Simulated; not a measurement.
# O4I2Bi2Ba2, PBE: a self-consistent calculation at fixed positions

Program: an electronic-structure code (development build), plane waves with its own PAW datasets. The cell is a slab in vacuum. It was generated, and needn't be a real material.

## Input

Lengths are in Å, energies in eV and positions fractional. Keys for the starting density, mixing and convergence are left out.

```yaml
crystal:
  lattice:
    - [5.718679, 0.0, 0.0]
    - [0.159403, 5.857221, 0.0]
    - [0.0, 0.0, 22.36620463]
  atoms:
    - { symbol: O, position: [0.018047, 0.423594, 0.45790646] }
    - { symbol: O, position: [0.530712, 0.959962, 0.45399585] }
    - { symbol: O, position: [0.011374, 0.9589, 0.45231371] }
    - { symbol: O, position: [0.495168, 0.451161, 0.4538879] }
    - { symbol: I, position: [0.76899, 0.23694, 0.61293141] }
    - { symbol: I, position: [0.271449, 0.707779, 0.61019981] }
    - { symbol: Bi, position: [0.75076, 0.190608, 0.40655556] }
    - { symbol: Bi, position: [0.266483, 0.215525, 0.49733121] }
    - { symbol: Ba, position: [0.741737, 0.696489, 0.52527732] }
    - { symbol: Ba, position: [0.27651, 0.657393, 0.38706859] }
kpoints:
  mp_grid: { grid: [3, 3, 1], shift: [0.0, 0.5, 0.0] }
magnetization:
  spin_polarized: false
scf:
  occupations: { method: fermi_dirac }
hamiltonian:
  pseudopotentials: { kind: paw }
  xc: pbe
basis:
  ecutwfc: 420
efield:
  axis: 3
  dipole_correction: true
```

## Result

- Free energy: -53992.0978 eV per cell, -5399.2098 eV per atom (its zero depends on the PAW datasets)
- Energy extrapolated to zero smearing: -53992.0205 eV per cell
- Valence electrons: 108
- k-points at the start of the run: 5
- Spin: not polarised

Electrons near each atom are the smooth valence density's integral over a sphere (radii in Å: O 0.95, I 1.40, Bi 1.40, Ba 1.40). The spheres may overlap, only waves up to 11 Å⁻¹ are summed, and the values aren't ionic charges.

| Atom | Electrons |
|---|---|
| O 1 | 5.68 |
| O 2 | 5.64 |
| O 3 | 5.58 |
| O 4 | 5.71 |
| I 5 | 15.07 |
| I 6 | 15.07 |
| Bi 7 | 12.77 |
| Bi 8 | 12.85 |
| Ba 9 | 7.43 |
| Ba 10 | 7.47 |

Long-wave Fourier components of the smooth valence density, as the integral over the cell of the density times exp(-iG·r), in electrons:

| h k l | d, Å | Re | Im |
|---|---|---|---|
| 0 0 1 | 22.366 | -92.8 | 1.90 |
| 0 0 2 | 11.183 | 55.0 | 0.14 |
| 0 0 3 | 7.455 | -13.2 | -7.67 |
| 0 1 0 | 5.857 | -1.27 | -12.4 |
| 1 0 0 | 5.717 | -2.84 | 0.20 |
| 0 1 1 | 5.666 | -2.97 | 9.23 |
| 0 1 -1 | 5.666 | 4.00 | 13.9 |
| 0 0 4 | 5.592 | -15.3 | 18.3 |
| 1 0 1 | 5.538 | 3.19 | 1.07 |
| 1 0 -1 | 5.538 | 1.77 | -0.14 |
| 0 1 2 | 5.189 | 8.10 | -5.28 |
| 0 1 -2 | 5.189 | -5.72 | -13.6 |
| 1 0 2 | 5.090 | -3.28 | -3.18 |
| 1 0 -2 | 5.090 | 0.11 | -1.54 |

This state isn't known to be the ground state.
